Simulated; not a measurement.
# Pt2GdSi2, r2SCAN with spin-orbit coupling: a self-consistent calculation at fixed positions

Program: an electronic-structure code (development build), plane waves with its own PAW datasets. The cell is a known structure type with other elements put in, then strained and with its atoms displaced. It was generated, and needn't be a real material.

## Input

Lengths are in Å, energies in eV and positions fractional. Keys for the starting density, mixing and convergence are left out.

```yaml
crystal:
  lattice:
    - [0.069055, 4.21869, -0.006796]
    - [4.297538, 0.069055, 0.024254]
    - [2.154237, 2.152016, -4.931608]
  atoms:
    - { symbol: Pt, position: [0.74015, 0.261906, 0.491199] }
    - { symbol: Pt, position: [0.253648, 0.754015, 0.498686] }
    - { symbol: Gd, position: [0.031349, 0.993781, 0.977183], spin: 7, spin_axis: [0.05346, -0.96479, 0.25752] }
    - { symbol: Si, position: [0.382788, 0.384747, 0.22063] }
    - { symbol: Si, position: [0.618745, 0.605397, 0.769849] }
kpoints:
  mp_grid: { grid: [5, 5, 4], shift: [0.0, 0.0, 0.0] }
magnetization:
  noncollinear: true
  spin_orbit: true
scf:
  occupations: { method: fermi_dirac }
hamiltonian:
  pseudopotentials: { kind: paw_fr }
  xc: r2scan
basis:
  ecutwfc: 500
```

## Result

- Free energy: -35634.0330 eV per cell, -7126.8066 eV per atom (its zero depends on the PAW datasets)
- Energy extrapolated to zero smearing: -35633.9962 eV per cell
- Valence electrons: 62
- k-points at the start of the run: 100
- Spin: spinor wavefunctions
- Total spin moment of the cell: about (0.4, -6.8, 1.8) μB

Electrons near each atom are the smooth valence density's integral over a sphere (radii in Å: Pt 1.40, Gd 1.40, Si 1.40). The spheres may overlap, only waves up to 11 Å⁻¹ are summed, and the values aren't ionic charges. The spin moments are the program's own, under a smooth weight round each atom that overlaps its neighbours', so an atom can show some of a neighbour's spin and they needn't add up to the total.

| Atom | Electrons | Spin moment (x, y, z), μB |
|---|---|---|
| Pt 1 | 17.14 | 0.00, -0.01, 0.00 |
| Pt 2 | 17.14 | 0.00, -0.01, 0.00 |
| Gd 3 | 15.63 | 0.36, -6.49, 1.73 |
| Si 4 | 3.74 | 0.00, 0.01, 0.00 |
| Si 5 | 3.77 | 0.00, 0.01, 0.00 |

Long-wave Fourier components of the smooth valence density, as the integral over the cell of the density times exp(-iG·r), in electrons:

| h k l | d, Å | Re | Im |
|---|---|---|---|
| 0 0 1 | 4.940 | -14.7 | 1.12 |
| 0 1 0 | 3.956 | 8.98 | 0.45 |
| 0 1 1 | 3.923 | 9.53 | 2.12 |
| 1 0 1 | 3.884 | 11.3 | -0.67 |
| 1 0 0 | 3.874 | 8.35 | -2.47 |
| 1 1 1 | 3.059 | -9.37 | -0.04 |
| 1 -1 0 | 2.962 | -9.49 | -3.99 |
| 0 1 -1 | 2.628 | 10.6 | -1.03 |
| 1 1 0 | 2.608 | 27.9 | -1.99 |
| 1 0 2 | 2.600 | 7.86 | 0.71 |
| 0 1 2 | 2.599 | 9.56 | 2.95 |
| 1 1 2 | 2.594 | 27.8 | 1.78 |
| 1 0 -1 | 2.591 | 9.41 | -3.03 |
| 1 -1 1 | 2.552 | 27.2 | 1.04 |

This state isn't known to be the ground state.
